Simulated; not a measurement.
# Mn4Cs4P, a composed functional: a self-consistent calculation at fixed positions

Program: an electronic-structure code (development build), plane waves with its own PAW datasets. The system is an isolated atom, molecule or cluster in a periodic box.

## Input

Lengths are in Å, energies in eV and positions fractional. Keys for the starting density, mixing and convergence are left out.

```yaml
crystal:
  lattice:
    - [14.46968, 0.0, 0.0]
    - [0.0, 14.534063, 0.0]
    - [0.0, 0.0, 14.311943]
  atoms:
    - { symbol: Mn, position: [0.670974406, 0.553005134, 0.41177414] }
    - { symbol: Mn, position: [0.583631996, 0.681496975, 0.544416323] }
    - { symbol: Cs, position: [0.402171085, 0.610998073, 0.323446167] }
    - { symbol: Mn, position: [0.586175905, 0.528552986, 0.676553833] }
    - { symbol: Mn, position: [0.6800798, 0.414305691, 0.534168299] }
    - { symbol: P, position: [0.551745045, 0.522642723, 0.510385555] }
    - { symbol: Cs, position: [0.492371721, 0.340413923, 0.328985083] }
    - { symbol: Cs, position: [0.3199202, 0.585932023, 0.600338409] }
    - { symbol: Cs, position: [0.410196835, 0.318503025, 0.601973448] }
kpoints:
  mp_grid: { grid: [1, 1, 1], shift: [0.0, 0.0, 0.0] }
magnetization:
  spin_polarized: false
scf:
  occupations: { method: fermi_dirac, width: 0.0958 }
  lower_state_search: "off"
hamiltonian:
  pseudopotentials: { kind: paw }
  xc: { exchange: rpbe, correlation: pbe }
basis:
  ecutwfc: 420
```

## Result

- Free energy: -39077.6585 eV per cell, -4341.9621 eV per atom (its zero depends on the PAW datasets)
- Energy extrapolated to zero smearing: -39077.0870 eV per cell
- Valence electrons: 101
- k-points at the start of the run: 1
- Spin: not polarised

Electrons near each atom are the smooth valence density's integral over a sphere (radii in Å: Mn 1.40, Cs 1.40, P 1.39). The spheres may overlap, only waves up to 11 Å⁻¹ are summed, and the values aren't ionic charges.

| Atom | Electrons |
|---|---|
| Mn 1 | 14.11 |
| Mn 2 | 13.97 |
| Cs 3 | 6.68 |
| Mn 4 | 13.96 |
| Mn 5 | 13.98 |
| P 6 | 4.60 |
| Cs 7 | 6.68 |
| Cs 8 | 6.68 |
| Cs 9 | 6.68 |

Long-wave Fourier components of the smooth valence density, as its integral over the cell times exp(-iG·r), in electrons:

| h k l | d, Å | Re | Im |
|---|---|---|---|
| 0 1 0 | 14.534 | -74.1 | 9.04 |
| 1 0 0 | 14.470 | -69.3 | 25.9 |
| 0 0 1 | 14.312 | -74.0 | 8.10 |
| 1 1 0 | 10.254 | 45.5 | -30.2 |
| 1 -1 0 | 10.254 | 52.0 | -17.0 |
| 0 1 1 | 10.198 | 52.2 | -14.8 |
| 0 1 -1 | 10.198 | 55.1 | -0.86 |
| 1 0 1 | 10.175 | 46.1 | -30.1 |
| 1 0 -1 | 10.175 | 51.4 | -18.2 |
| 1 1 1 | 8.336 | -25.4 | 31.4 |
| 1 1 -1 | 8.336 | -35.5 | 23.4 |
| 1 -1 1 | 8.336 | -37.1 | 21.4 |
| 1 -1 -1 | 8.336 | -36.0 | 6.69 |
| 0 2 0 | 7.267 | 23.0 | -14.3 |

This state isn't known to be the ground state.
